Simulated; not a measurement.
# Bi2Ag4, a composed functional: a self-consistent calculation at fixed positions

Program: an electronic-structure code (development build), plane waves with its own PAW datasets. The cell is a known structure type with other elements put in, at an estimated volume, with no exact symmetry. It was generated, and needn't be a real material.

## Input

Lengths are in Å, energies in eV and positions fractional. Keys for the starting density, mixing and convergence are left out.

```yaml
crystal:
  lattice:
    - [-0.00126509, 5.67849665, 0.00268757]
    - [6.9995655, -2.84080837, -0.00747381]
    - [3.03606959, -0.00373944, -6.47119035]
  atoms:
    - { symbol: Bi, position: [0.861793, 0.651676, 0.627736] }
    - { symbol: Bi, position: [0.152423, 0.376994, 0.374511] }
    - { symbol: Ag, position: [0.139374, 0.334327, 0.831084] }
    - { symbol: Ag, position: [0.868491, 0.714985, 0.154741] }
    - { symbol: Ag, position: [0.517044, 0.035162, 0.712497] }
    - { symbol: Ag, position: [0.530721, 0.931989, 0.285161] }
kpoints:
  mp_grid: { grid: [4, 3, 3], shift: [0.5, 0.5, 0.0] }
magnetization:
  spin_polarized: false
scf:
  occupations: { method: fermi_dirac, width: 0.092 }
  lower_state_search: "off"
hamiltonian:
  pseudopotentials: { kind: paw }
  xc: { exchange: { b88: 0.17, rpbe: 0.83 }, correlation: lyp }
basis:
  ecutwfc: 420
```

## Result

- Free energy: -55188.3763 eV per cell, -9198.0627 eV per atom (its zero depends on the PAW datasets)
- Energy extrapolated to zero smearing: -55188.3126 eV per cell
- Valence electrons: 106
- k-points at the start of the run: 18
- Spin: not polarised

Electrons near each atom are the smooth valence density's integral over a sphere (radii in Å: Bi 1.40, Ag 1.40). The spheres may overlap, only waves up to 11 Å⁻¹ are summed, and the values aren't ionic charges.

| Atom | Electrons |
|---|---|
| Bi 1 | 12.62 |
| Bi 2 | 12.62 |
| Ag 3 | 17.80 |
| Ag 4 | 17.79 |
| Ag 5 | 17.75 |
| Ag 6 | 17.76 |

Long-wave Fourier components of the smooth valence density, as its integral over the cell times exp(-iG·r), in electrons:

| h k l | d, Å | Re | Im |
|---|---|---|---|
| 0 0 1 | 6.468 | -7.59 | 0.88 |
| 0 1 0 | 6.334 | 3.53 | 6.79 |
| 0 1 1 | 5.970 | 21.2 | -1.65 |
| 1 -1 0 | 5.182 | -9.98 | 9.83 |
| 1 0 0 | 5.182 | 3.55 | 3.73 |
| 1 -1 -1 | 4.441 | 8.58 | 2.83 |
| 1 0 1 | 4.436 | 17.6 | 0.54 |
| 0 1 -1 | 3.791 | -24.1 | 2.62 |
| 1 0 -1 | 3.740 | -0.63 | -0.33 |
| 1 -1 1 | 3.738 | 11.7 | -6.13 |
| 0 1 2 | 3.558 | 14.4 | -6.61 |
| 1 -2 -1 | 3.540 | -6.16 | 4.08 |
| 1 1 1 | 3.538 | 6.13 | -1.06 |
| 0 2 1 | 3.491 | -0.32 | 6.71 |

This state isn't known to be the ground state.
